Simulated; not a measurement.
# ScPb, r2SCAN: a self-consistent calculation at fixed positions

Program: an electronic-structure code (development build), plane waves with its own PAW datasets. The cell is a known structure type with other elements put in, at an estimated volume, with no exact symmetry. It was generated, and needn't be a real material.

## Input

Lengths are in Å, energies in eV and positions fractional. Keys for the starting density, mixing and convergence are left out.

```yaml
crystal:
  lattice:
    - [3.74990404, -0.00601053, -0.02710876]
    - [-0.00601053, 3.78047319, 0.07626456]
    - [-0.02710876, 0.07626456, 3.71404587]
  atoms:
    - { symbol: Sc, position: [0.505015, 0.507513, 0.538722] }
    - { symbol: Pb, position: [0.003414, 0.03839, 0.952061] }
kpoints:
  mp_grid: { grid: [5, 5, 5], shift: [0.0, 0.0, 0.0] }
magnetization:
  spin_polarized: false
scf:
  occupations: { method: tetrahedron }
  lower_state_search: "off"
hamiltonian:
  pseudopotentials: { kind: paw }
  xc: r2scan
basis:
  ecutwfc: 500
```

## Result

- Free energy: -14061.9873 eV per cell, -7030.9937 eV per atom (its zero depends on the PAW datasets)
- Valence electrons: 25
- k-points at the start of the run: 63
- Spin: not polarised

Electrons near each atom are the smooth valence density's integral over a sphere (radii in Å: Sc 1.40, Pb 1.40). The spheres may overlap, only waves up to 11 Å⁻¹ are summed, and the values aren't ionic charges.

| Atom | Electrons |
|---|---|
| Sc 1 | 9.35 |
| Pb 2 | 12.16 |

Long-wave Fourier components of the smooth valence density, as its integral over the cell times exp(-iG·r), in electrons:

| h k l | d, Å | Re | Im |
|---|---|---|---|
| 0 1 0 | 3.778 | 1.59 | -1.88 |
| 1 0 0 | 3.750 | 1.84 | 0.04 |
| 0 0 1 | 3.712 | 1.64 | 4.52 |
| 0 1 1 | 2.703 | 12.1 | -1.25 |
| 1 -1 0 | 2.665 | 12.0 | 1.50 |
| 1 1 0 | 2.658 | 11.8 | -2.12 |
| 1 0 -1 | 2.657 | 11.7 | -0.87 |
| 1 0 1 | 2.619 | 11.4 | 0.25 |
| 0 1 -1 | 2.595 | 10.7 | -2.16 |
| 1 -1 -1 | 2.206 | 0.48 | -1.58 |
| 1 1 1 | 2.180 | 0.52 | 1.63 |
| 1 1 -1 | 2.142 | -0.47 | -3.24 |
| 1 -1 1 | 2.126 | -0.33 | 3.31 |
| 0 2 0 | 1.889 | 7.14 | -2.12 |

This state isn't known to be the ground state.
